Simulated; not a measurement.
# HoEu2NiO5, a composed functional: a self-consistent calculation at fixed positions

Program: an electronic-structure code (development build), plane waves with its own PAW datasets. The cell is a known structure type with other elements put in, at an estimated volume. It was generated, and needn't be a real material.

## Input

Lengths are in Å, energies in eV and positions fractional. Keys for the starting density, mixing and convergence are left out.

```yaml
crystal:
  lattice:
    - [0.0, 5.738495, 0.0]
    - [3.726469, 0.0, 0.0]
    - [1.863234, 2.869248, -5.642192]
  atoms:
    - { symbol: Ho, position: [0.0, 0.0, 0.0] }
    - { symbol: Eu, position: [0.7027, 0.2027, 0.5946] }
    - { symbol: Eu, position: [0.2973, 0.7973, 0.4054] }
    - { symbol: Ni, position: [0.5, 0.5, 0.0] }
    - { symbol: O, position: [0.112, 0.354, 0.292] }
    - { symbol: O, position: [0.596, 0.354, 0.292] }
    - { symbol: O, position: [0.888, 0.646, 0.708] }
    - { symbol: O, position: [0.404, 0.646, 0.708] }
    - { symbol: O, position: [0.5, 0.0, 0.0] }
kpoints:
  mp_grid: { grid: [4, 5, 3], shift: [0.5, 0.5, 0.5] }
magnetization:
  spin_polarized: false
scf:
  occupations: { method: fermi_dirac }
  lower_state_search: "off"
hamiltonian:
  pseudopotentials: { kind: paw }
  xc:
    exchange: { pbe: { weight: 1.0, kappa: 0.912, mu: 0.214 } }
    correlation: { pbe: { weight: 1.0, beta: 0.0611 } }
basis:
  ecutwfc: 420
```

## Result

- Free energy: -37521.5360 eV per cell, -4169.0596 eV per atom (its zero depends on the PAW datasets)
- Energy extrapolated to zero smearing: -37520.4525 eV per cell
- Valence electrons: 103
- k-points at the start of the run: 30
- Spin: not polarised

Electrons near each atom are the smooth valence density's integral over a sphere (radii in Å: Ho 1.40, Eu 1.40, Ni 1.38, O 0.95). The spheres may overlap, only waves up to 11 Å⁻¹ are summed, and the values aren't ionic charges.

| Atom | Electrons |
|---|---|
| Ho 1 | 18.77 |
| Eu 2 | 14.99 |
| Eu 3 | 14.99 |
| Ni 4 | 18.23 |
| O 5 | 5.64 |
| O 6 | 5.64 |
| O 7 | 5.64 |
| O 8 | 5.64 |
| O 9 | 5.77 |

Long-wave Fourier components of the smooth valence density, as its integral over the cell times exp(-iG·r), in electrons:

| h k l | d, Å | Re | Im |
|---|---|---|---|
| 0 0 1 | 5.642 | 10.9 | 0.00 |
| 1 0 0 | 5.115 | -12.7 | 0.00 |
| 1 0 1 | 5.115 | -12.7 | 0.00 |
| 0 1 0 | 3.538 | -0.19 | 0.00 |
| 0 1 1 | 3.538 | -0.19 | 0.00 |
| 1 0 2 | 3.146 | 12.1 | 0.00 |
| 1 0 -1 | 3.146 | 12.1 | 0.00 |
| 1 1 1 | 3.125 | 4.00 | 0.00 |
| 1 -1 0 | 3.125 | 4.00 | 0.00 |
| 2 0 1 | 2.869 | 31.8 | 0.00 |
| 0 0 2 | 2.821 | 22.4 | 0.00 |
| 1 1 0 | 2.734 | 36.0 | 0.00 |
| 1 1 2 | 2.734 | 36.0 | 0.00 |
| 1 -1 1 | 2.734 | 36.0 | 0.00 |

This state isn't known to be the ground state.
